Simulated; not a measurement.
# Y2Rb2Te8, a composed functional: a self-consistent calculation at fixed positions

Program: an electronic-structure code (development build), plane waves with its own PAW datasets. The cell is a known structure type with other elements put in, then strained and with its atoms displaced. It was generated, and needn't be a real material.

## Input

Lengths are in Å, energies in eV and positions fractional. Keys for the starting density, mixing and convergence are left out.

```yaml
crystal:
  lattice:
    - [6.764146, -0.008768, 0.007186]
    - [-0.008768, 6.783041, -0.010947]
    - [0.009399, -0.01432, 8.870531]
  atoms:
    - { symbol: "Y", position: [0.264078, 0.23618, 0.487782] }
    - { symbol: "Y", position: [0.76031, 0.752554, 0.477974] }
    - { symbol: Rb, position: [0.225189, 0.239135, 0.972425] }
    - { symbol: Rb, position: [0.774929, 0.746383, 0.015192] }
    - { symbol: Te, position: [0.620502, 0.110682, 0.285659] }
    - { symbol: Te, position: [0.390507, 0.601655, 0.313937] }
    - { symbol: Te, position: [0.887927, 0.370101, 0.313693] }
    - { symbol: Te, position: [0.073357, 0.897541, 0.297743] }
    - { symbol: Te, position: [0.64663, 0.410273, 0.72516] }
    - { symbol: Te, position: [0.372943, 0.899099, 0.725223] }
    - { symbol: Te, position: [0.935975, 0.117498, 0.696454] }
    - { symbol: Te, position: [0.114185, 0.593603, 0.729452] }
kpoints:
  mp_grid: { grid: [3, 3, 2], shift: [0.0, 0.5, 0.0] }
magnetization:
  spin_polarized: false
scf:
  occupations: { method: fermi_dirac }
  lower_state_search: "off"
hamiltonian:
  pseudopotentials: { kind: paw }
  xc:
    exchange: { pbe: { weight: 1.0, kappa: 1.189, mu: 0.1781 } }
    correlation: { pbe: { weight: 1.0, beta: 0.0453 } }
basis:
  ecutwfc: 420
```

## Result

- Free energy: -69838.4549 eV per cell, -5819.8712 eV per atom (its zero depends on the PAW datasets)
- Energy extrapolated to zero smearing: -69838.4161 eV per cell
- Valence electrons: 168
- k-points at the start of the run: 10
- Spin: not polarised

Electrons near each atom are the smooth valence density's integral over a sphere (radii in Å: Y 1.40, Rb 1.40, Te 1.40). The spheres may overlap, only waves up to 11 Å⁻¹ are summed, and the values aren't ionic charges.

| Atom | Electrons |
|---|---|
| Y 1 | 8.83 |
| Y 2 | 8.84 |
| Rb 3 | 7.51 |
| Rb 4 | 7.49 |
| Te 5 | 14.26 |
| Te 6 | 14.14 |
| Te 7 | 14.27 |
| Te 8 | 14.21 |
| Te 9 | 14.10 |
| Te 10 | 14.15 |
| Te 11 | 14.16 |
| Te 12 | 14.13 |

Long-wave Fourier components of the smooth valence density, as its integral over the cell times exp(-iG·r), in electrons:

| h k l | d, Å | Re | Im |
|---|---|---|---|
| 0 0 1 | 8.870 | -34.5 | 0.62 |
| 0 1 0 | 6.783 | 0.48 | -3.23 |
| 1 0 0 | 6.764 | 9.59 | 0.95 |
| 0 1 -1 | 5.397 | -0.42 | 6.22 |
| 1 0 1 | 5.384 | 6.70 | 1.60 |
| 0 1 1 | 5.380 | 0.48 | -1.86 |
| 1 0 -1 | 5.373 | -10.0 | -3.56 |
| 1 -1 0 | 4.796 | -7.13 | -0.69 |
| 1 1 0 | 4.783 | 13.8 | -6.03 |
| 0 0 2 | 4.435 | -56.7 | 15.6 |
| 1 -1 1 | 4.225 | 7.42 | -6.68 |
| 1 -1 -1 | 4.212 | -0.65 | 1.33 |
| 1 1 -1 | 4.212 | -21.2 | 4.61 |
| 1 1 1 | 4.209 | 2.11 | 0.15 |

This state isn't known to be the ground state.
